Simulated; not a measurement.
# Hg2S6Ta2, PBE: a self-consistent calculation at fixed positions

Program: an electronic-structure code (development build), plane waves with its own PAW datasets. The cell is a known structure type with other elements put in, at an estimated volume. It was generated, and needn't be a real material.

## Input

Lengths are in Å, energies in eV and positions fractional. Keys for the starting density, mixing and convergence are left out.

```yaml
crystal:
  lattice:
    - [6.707485, 0.0, 0.0]
    - [-3.353743, 5.808853, 0.0]
    - [0.0, 0.0, 5.627782]
  atoms:
    - { symbol: Hg, position: [0.3333, 0.6667, 0.75] }
    - { symbol: Hg, position: [0.6666, 0.3333, 0.25] }
    - { symbol: S, position: [0.1686, 0.3372, 0.25] }
    - { symbol: S, position: [0.8314, 0.1686, 0.75] }
    - { symbol: S, position: [0.6628, 0.8314, 0.25] }
    - { symbol: S, position: [0.8314, 0.6628, 0.75] }
    - { symbol: S, position: [0.1686, 0.8314, 0.25] }
    - { symbol: S, position: [0.3372, 0.1686, 0.75] }
    - { symbol: Ta, position: [0.0, 0.0, 0.0] }
    - { symbol: Ta, position: [0.0, 0.0, 0.5] }
kpoints:
  mp_grid: { grid: [3, 3, 3], shift: [0.0, 0.0, 0.0] }
magnetization:
  spin_polarized: false
scf:
  occupations: { method: fermi_dirac }
  lower_state_search: "off"
hamiltonian:
  pseudopotentials: { kind: paw }
  xc: pbe
basis:
  ecutwfc: 420
```

## Result

- Free energy: -52907.3407 eV per cell, -5290.7341 eV per atom (its zero depends on the PAW datasets)
- Energy extrapolated to zero smearing: -52907.2004 eV per cell
- Valence electrons: 102
- k-points at the start of the run: 8
- Spin: not polarised

Electrons near each atom are the smooth valence density's integral over a sphere (radii in Å: Hg 1.40, S 1.32, Ta 1.40). The spheres may overlap, only waves up to 11 Å⁻¹ are summed, and the values aren't ionic charges.

| Atom | Electrons |
|---|---|
| Hg 1 | 18.39 |
| Hg 2 | 18.39 |
| S 3 | 5.35 |
| S 4 | 5.36 |
| S 5 | 5.36 |
| S 6 | 5.35 |
| S 7 | 5.36 |
| S 8 | 5.36 |
| Ta 9 | 11.55 |
| Ta 10 | 11.55 |

Long-wave Fourier components of the smooth valence density, as its integral over the cell times exp(-iG·r), in electrons:

| h k l | d, Å | Re | Im |
|---|---|---|---|
| 0 1 0 | 5.809 | 8.05 | 0.00 |
| 1 0 0 | 5.809 | 8.04 | -0.01 |
| 1 -1 0 | 5.809 | 8.04 | -0.01 |
| 0 1 1 | 4.042 | -19.6 | 0.00 |
| 0 1 -1 | 4.042 | 19.6 | 0.00 |
| 1 0 1 | 4.042 | 19.6 | 0.01 |
| 1 0 -1 | 4.042 | -19.6 | -0.01 |
| 1 -1 1 | 4.042 | -19.6 | -0.01 |
| 1 -1 -1 | 4.042 | 19.6 | 0.01 |
| 1 -2 0 | 3.354 | 35.7 | 0.01 |
| 1 1 0 | 3.354 | 35.7 | 0.01 |
| 2 -1 0 | 3.354 | 35.7 | 0.02 |
| 0 2 0 | 2.904 | -6.94 | 0.00 |
| 2 0 0 | 2.904 | -6.93 | -0.01 |

This state isn't known to be the ground state.
